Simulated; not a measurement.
# BaH4O, PBE0: a self-consistent calculation at fixed positions

Program: an electronic-structure code (development build), plane waves with its own PAW datasets. The system is an isolated atom, molecule or cluster in a periodic box.

## Input

Lengths are in Å, energies in eV and positions fractional. Keys for the starting density, mixing and convergence are left out.

```yaml
crystal:
  lattice:
    - [12.451284, 0.0, 0.0]
    - [0.0, 12.451284, 0.0]
    - [0.0, 0.0, 12.451284]
  atoms:
    - { symbol: Ba, position: [0.5, 0.5, 0.5], spin: 1.0 }
    - { symbol: H, position: [0.685169709, 0.5, 0.5] }
    - { symbol: H, position: [0.407415146, 0.660361672, 0.5] }
    - { symbol: H, position: [0.407415146, 0.339638328, 0.5] }
    - { symbol: H, position: [0.5, 0.5, 0.685169709] }
    - { symbol: O, position: [0.5, 0.5, 0.303205498], spin: 1.0 }
kpoints:
  mp_grid: { grid: [1, 1, 1], shift: [0, 0, 0] }
magnetization:
  spin_polarized: true
scf:
  occupations: { method: fermi_dirac }
hamiltonian:
  pseudopotentials: { kind: paw }
  xc: pbe0
basis:
  ecutwfc: 420
```

## Result

- Free energy: -6573.9650 eV per cell, -1095.6608 eV per atom (its zero depends on the PAW datasets)
- Energy extrapolated to zero smearing: -6573.9648 eV per cell
- Valence electrons: 20
- k-points at the start of the run: 1
- Spin: collinear
- Total spin moment of the cell: about 4.0 μB

Electrons near each atom are the smooth valence density's integral over a sphere (radii in Å: Ba 1.40, H 0.66, O 0.95). The spheres may overlap, only waves up to 11 Å⁻¹ are summed, and the values aren't ionic charges. The spin moments are the program's own, from other spheres that don't overlap.

| Atom | Electrons | Spin moment, μB |
|---|---|---|
| Ba 1 | 7.40 | 0.12 |
| H 2 | 0.52 | 0.54 |
| H 3 | 0.53 | 0.51 |
| H 4 | 0.53 | 0.51 |
| H 5 | 0.52 | 0.56 |
| O 6 | 5.30 | 1.14 |

Long-wave Fourier components of the smooth valence density, as its integral over the cell times exp(-iG·r), in electrons:

| h k l | d, Å | Re | Im |
|---|---|---|---|
| 0 0 1 | 12.451 | -14.3 | -4.92 |
| 0 1 0 | 12.451 | -18.2 | 0.00 |
| 1 0 0 | 12.451 | -18.1 | -0.22 |
| 0 1 1 | 8.804 | 12.6 | 4.84 |
| 0 1 -1 | 8.804 | 12.6 | -4.84 |
| 1 0 1 | 8.804 | 12.6 | 5.02 |
| 1 0 -1 | 8.804 | 12.6 | -4.60 |
| 1 1 0 | 8.804 | 16.6 | -0.34 |
| 1 -1 0 | 8.804 | 16.6 | -0.34 |
| 1 1 1 | 7.189 | -11.2 | -4.40 |
| 1 1 -1 | 7.189 | -11.2 | 5.06 |
| 1 -1 1 | 7.189 | -11.2 | -4.40 |
| 1 -1 -1 | 7.189 | -11.2 | 5.06 |
| 0 0 2 | 6.226 | 4.81 | 2.84 |

This state isn't known to be the ground state.
